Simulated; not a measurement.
# H8Na2Ga2, a composed functional: a self-consistent calculation at fixed positions

Program: an electronic-structure code (development build), plane waves with its own PAW datasets. The cell matches entry 1536153 of the Crystallography Open Database, at 1.003 times its volume per atom.

## Input

Lengths are in Å, energies in eV and positions fractional. Keys for the starting density, mixing and convergence are left out.

```yaml
crystal:
  lattice:
    - [3.515459, 3.231942, 0.0]
    - [3.515459, -3.231942, 0.0]
    - [0.0, 0.0, -7.052638]
  atoms:
    - { symbol: H, position: [0.1744, 0.1998, 0.75] }
    - { symbol: H, position: [0.8256, 0.8002, 0.25] }
    - { symbol: H, position: [0.1998, 0.1744, 0.25] }
    - { symbol: H, position: [0.8002, 0.8256, 0.75] }
    - { symbol: H, position: [0.6911, 0.3089, 0.572] }
    - { symbol: H, position: [0.3089, 0.6911, 0.072] }
    - { symbol: H, position: [0.3089, 0.6911, 0.428] }
    - { symbol: H, position: [0.6911, 0.3089, 0.928] }
    - { symbol: Na, position: [0.3534, 0.6466, 0.75] }
    - { symbol: Na, position: [0.6466, 0.3534, 0.25] }
    - { symbol: Ga, position: [0.839, 0.161, 0.75] }
    - { symbol: Ga, position: [0.161, 0.839, 0.25] }
kpoints:
  mp_grid: { grid: [4, 4, 3], shift: [0.0, 0.0, 0.0] }
magnetization:
  spin_polarized: false
scf:
  occupations: { method: gaussian, width: 0.0869 }
  lower_state_search: "off"
hamiltonian:
  pseudopotentials: { kind: paw }
  xc:
    exchange: { pbe: { weight: 1.0, kappa: 1.25, mu: 0.1765 } }
    correlation: lyp
basis:
  ecutwfc: 420
```

## Result

- Free energy: -10626.2654 eV per cell, -885.5221 eV per atom (its zero depends on the PAW datasets)
- Energy extrapolated to zero smearing: -10626.2654 eV per cell
- Valence electrons: 52
- k-points at the start of the run: 14
- Spin: not polarised

Electrons near each atom are the smooth valence density's integral over a sphere (radii in Å: H 0.66, Na 1.40, Ga 1.40). The spheres may overlap, only waves up to 11 Å⁻¹ are summed, and the values aren't ionic charges.

| Atom | Electrons |
|---|---|
| H 1 | 0.68 |
| H 2 | 0.68 |
| H 3 | 0.68 |
| H 4 | 0.68 |
| H 5 | 0.70 |
| H 6 | 0.70 |
| H 7 | 0.70 |
| H 8 | 0.70 |
| Na 9 | 8.21 |
| Na 10 | 8.21 |
| Ga 11 | 12.52 |
| Ga 12 | 12.52 |

Long-wave Fourier components of the smooth valence density, as its integral over the cell times exp(-iG·r), in electrons:

| h k l | d, Å | Re | Im |
|---|---|---|---|
| 0 1 0 | 4.758 | 2.44 | 0.00 |
| 1 0 0 | 4.758 | 2.44 | 0.00 |
| 0 1 1 | 3.945 | 7.39 | 0.00 |
| 0 1 -1 | 3.945 | -7.39 | 0.00 |
| 1 0 1 | 3.945 | -7.39 | 0.00 |
| 1 0 -1 | 3.945 | 7.39 | 0.00 |
| 0 0 2 | 3.526 | -34.9 | 0.00 |
| 1 1 0 | 3.515 | 34.6 | 0.00 |
| 1 -1 0 | 3.232 | -11.1 | 0.00 |
| 1 -1 1 | 2.938 | -28.4 | 0.00 |
| 1 -1 -1 | 2.938 | 28.4 | 0.00 |
| 0 1 2 | 2.833 | -3.23 | 0.00 |
| 0 1 -2 | 2.833 | -3.23 | 0.00 |
| 1 0 2 | 2.833 | -3.23 | 0.00 |

This state isn't known to be the ground state.
